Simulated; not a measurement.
# Fe4Cl4O4, r2SCAN +U: a self-consistent calculation at fixed positions

Program: an electronic-structure code (development build), plane waves with its own PAW datasets. The cell matches entry 2106381 of the Crystallography Open Database, at 0.988 times its volume per atom.

## Input

Lengths are in Å, energies in eV and positions fractional. Keys for the starting density, mixing and convergence are left out.

```yaml
crystal:
  lattice:
    - [7.52902914, 0.0, 0.0]
    - [0.0, 7.88456663, 0.0]
    - [0.0, 0.0, 3.28847278]
  atoms:
    - { symbol: Fe, position: [0.125, 0.11568, 0.75], spin: 4.0 }
    - { symbol: Fe, position: [0.625, 0.11568, 0.75], spin: -4.0 }
    - { symbol: Fe, position: [0.375, 0.88432, 0.25], spin: 4.0 }
    - { symbol: Fe, position: [0.875, 0.88432, 0.25], spin: -4.0 }
    - { symbol: Cl, position: [0.125, 0.33003, 0.25] }
    - { symbol: Cl, position: [0.625, 0.33003, 0.25] }
    - { symbol: Cl, position: [0.375, 0.66997, 0.75] }
    - { symbol: Cl, position: [0.875, 0.66997, 0.75] }
    - { symbol: O, position: [0.125, 0.95168, 0.25] }
    - { symbol: O, position: [0.625, 0.95168, 0.25] }
    - { symbol: O, position: [0.375, 0.04832, 0.75] }
    - { symbol: O, position: [0.875, 0.04832, 0.75] }
kpoints:
  mp_grid: { grid: [3, 3, 6], shift: [0.5, 0.5, 0.0] }
magnetization:
  spin_polarized: true
scf:
  occupations: { method: fermi_dirac }
hamiltonian:
  pseudopotentials: { kind: paw }
  xc: r2scan
  hubbard:
    projectors: all-electron-ortho-atomic
    sites: [{ species: Fe, l: d, u_eff: 6.55 }]
basis:
  ecutwfc: 500
```

## Result

- Free energy: -24549.8258 eV per cell, -2045.8188 eV per atom (its zero depends on the PAW datasets)
- Energy extrapolated to zero smearing: -24549.8258 eV per cell
- Valence electrons: 116
- k-points at the start of the run: 20
- Spin: collinear
- Total spin moment of the cell: about 0.0 μB

Electrons near each atom are the smooth valence density's integral over a sphere (radii in Å: Fe 1.40, Cl 1.28, O 0.95). The spheres may overlap, only waves up to 11 Å⁻¹ are summed, and the values aren't ionic charges. The spin moments are the program's own, from other spheres that don't overlap.

| Atom | Electrons | Spin moment, μB |
|---|---|---|
| Fe 1 | 15.55 | 4.01 |
| Fe 2 | 15.55 | -4.01 |
| Fe 3 | 15.55 | 4.01 |
| Fe 4 | 15.55 | -4.01 |
| Cl 5 | 6.30 | 0.14 |
| Cl 6 | 6.30 | -0.14 |
| Cl 7 | 6.30 | 0.14 |
| Cl 8 | 6.30 | -0.14 |
| O 9 | 5.82 | 0.15 |
| O 10 | 5.82 | -0.15 |
| O 11 | 5.82 | 0.15 |
| O 12 | 5.82 | -0.15 |

Long-wave Fourier components of the smooth valence density, as its integral over the cell times exp(-iG·r), in electrons:

| h k l | d, Å | Re | Im |
|---|---|---|---|
| 0 1 0 | 7.885 | 54.3 | 0.00 |
| 0 2 0 | 3.942 | 12.6 | 0.00 |
| 2 1 0 | 3.397 | -39.8 | 0.00 |
| 2 -1 0 | 3.397 | 39.8 | 0.00 |
| 0 1 1 | 3.035 | 22.4 | 0.00 |
| 0 1 -1 | 3.035 | -22.4 | 0.00 |
| 2 2 0 | 2.723 | -22.0 | 0.00 |
| 2 -2 0 | 2.723 | 22.0 | 0.00 |
| 0 3 0 | 2.628 | -2.03 | 0.00 |
| 0 2 1 | 2.525 | 57.6 | 0.00 |
| 0 2 -1 | 2.525 | -57.6 | 0.00 |
| 2 0 1 | 2.477 | 13.6 | 0.00 |
| 2 0 -1 | 2.477 | -13.6 | 0.00 |
| 2 1 1 | 2.363 | 18.4 | 0.00 |

This state isn't known to be the ground state.
